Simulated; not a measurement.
# Sn2Lu2Ag2, a composed functional: a self-consistent calculation at fixed positions

Program: an electronic-structure code (development build), plane waves with its own PAW datasets. The cell is strained, with displaced atoms. It was generated, and needn't be a real material.

## Input

Lengths are in Å, energies in eV and positions fractional. Keys for the starting density, mixing and convergence are left out.

```yaml
crystal:
  lattice:
    - [4.765869, -0.08812, -0.120464]
    - [-2.459249, 3.911321, 0.187858]
    - [-0.18796, 0.229942, 7.173353]
  atoms:
    - { symbol: Sn, position: [0.324162, 0.668402, 0.237904] }
    - { symbol: Sn, position: [0.671615, 0.350907, 0.783678] }
    - { symbol: Lu, position: [0.964501, 0.002968, 0.051736] }
    - { symbol: Lu, position: [0.990386, 0.00565, 0.490492] }
    - { symbol: Ag, position: [0.378829, 0.697817, 0.668067] }
    - { symbol: Ag, position: [0.614021, 0.281901, 0.136533] }
kpoints:
  mp_grid: { grid: [5, 5, 3], shift: [0.5, 0.0, 0.0] }
magnetization:
  spin_polarized: false
scf:
  occupations: { method: fermi_dirac }
  lower_state_search: "off"
hamiltonian:
  pseudopotentials: { kind: paw }
  xc: { exchange: r2scan, correlation: pbe }
basis:
  ecutwfc: 500
```

## Result

- Free energy: -56767.7461 eV per cell, -9461.2910 eV per atom (its zero depends on the PAW datasets)
- Energy extrapolated to zero smearing: -56767.7169 eV per cell
- Valence electrons: 116
- k-points at the start of the run: 38
- Spin: not polarised

Electrons near each atom are the smooth valence density's integral over a sphere (radii in Å: Sn 1.40, Lu 1.40, Ag 1.40). The spheres may overlap, only waves up to 11 Å⁻¹ are summed, and the values aren't ionic charges.

| Atom | Electrons |
|---|---|
| Sn 1 | 12.60 |
| Sn 2 | 12.45 |
| Lu 3 | 23.05 |
| Lu 4 | 22.82 |
| Ag 5 | 18.24 |
| Ag 6 | 18.55 |

Long-wave Fourier components of the smooth valence density, as the integral over the cell of the density times exp(-iG·r), in electrons:

| h k l | d, Å | Re | Im |
|---|---|---|---|
| 0 0 1 | 7.155 | 5.25 | -6.93 |
| 1 -1 0 | 4.117 | 15.3 | 6.59 |
| 1 0 0 | 3.988 | 7.56 | 4.91 |
| 0 1 0 | 3.859 | 20.5 | -0.84 |
| 1 -1 -1 | 3.693 | -1.58 | -7.65 |
| 0 0 2 | 3.578 | 6.40 | -32.9 |
| 1 0 -1 | 3.496 | -4.87 | 22.5 |
| 0 1 1 | 3.491 | -8.64 | -25.8 |
| 1 0 1 | 3.470 | -3.95 | 6.68 |
| 1 -1 1 | 3.456 | -6.95 | -18.3 |
| 0 1 -1 | 3.310 | 4.71 | -6.13 |
| 1 -1 -2 | 2.809 | 34.7 | -1.08 |
| 0 1 2 | 2.711 | 40.1 | -9.46 |
| 1 0 -2 | 2.675 | 41.0 | 0.09 |

This state isn't known to be the ground state.
